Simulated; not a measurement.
# La2, r2SCAN: a self-consistent calculation at fixed positions

Program: an electronic-structure code (development build), plane waves with its own PAW datasets. The cell is a slab in vacuum. It was generated, and needn't be a real material.

## Input

Lengths are in Å, energies in eV and positions fractional. Keys for the starting density, mixing and convergence are left out.

```yaml
crystal:
  lattice:
    - [4.216522, 0.0, 0.0]
    - [-1.421604, -3.994712, 0.0]
    - [0.0, 0.0, 20.57163472]
  atoms:
    - { symbol: La, position: [0.439551, 0.310558, 0.4131903] }
    - { symbol: La, position: [0.813963, 0.754954, 0.5868097] }
kpoints:
  mp_grid: { grid: [5, 5, 1], shift: [0.0, 0.0, 0.0] }
magnetization:
  spin_polarized: false
scf:
  occupations: { method: fermi_dirac }
  lower_state_search: "off"
hamiltonian:
  pseudopotentials: { kind: paw }
  xc: r2scan
efield:
  axis: 3
  dipole_correction: true
basis:
  ecutwfc: 500
```

## Result

- Free energy: -12526.7366 eV per cell, -6263.3683 eV per atom (its zero depends on the PAW datasets)
- Energy extrapolated to zero smearing: -12526.6175 eV per cell
- Valence electrons: 22
- k-points at the start of the run: 13
- Spin: not polarised

Electrons near each atom are the smooth valence density's integral over a sphere (radii in Å: La 1.40). The spheres may overlap, only waves up to 11 Å⁻¹ are summed, and the values aren't ionic charges.

| Atom | Electrons |
|---|---|
| La 1 | 8.04 |
| La 2 | 8.04 |

Long-wave Fourier components of the smooth valence density, as its integral over the cell times exp(-iG·r), in electrons:

| h k l | d, Å | Re | Im |
|---|---|---|---|
| 0 0 1 | 20.572 | -18.3 | 0.00 |
| 0 0 2 | 10.286 | 9.24 | 0.00 |
| 0 0 3 | 6.857 | 0.92 | 0.00 |
| 0 0 4 | 5.143 | -8.28 | 0.00 |
| 0 0 5 | 4.114 | 11.1 | 0.00 |
| 0 1 0 | 3.995 | -1.88 | 0.39 |
| 1 0 0 | 3.973 | -2.99 | 3.05 |
| 0 1 1 | 3.921 | -3.83 | 0.80 |
| 0 1 -1 | 3.921 | 7.01 | -1.46 |
| 1 0 1 | 3.900 | -1.09 | 1.11 |
| 1 0 -1 | 3.900 | 6.14 | -6.28 |
| 0 1 2 | 3.724 | 8.03 | -1.67 |
| 0 1 -2 | 3.724 | -9.69 | 2.02 |
| 1 0 2 | 3.706 | 4.57 | -4.68 |

This state isn't known to be the ground state.
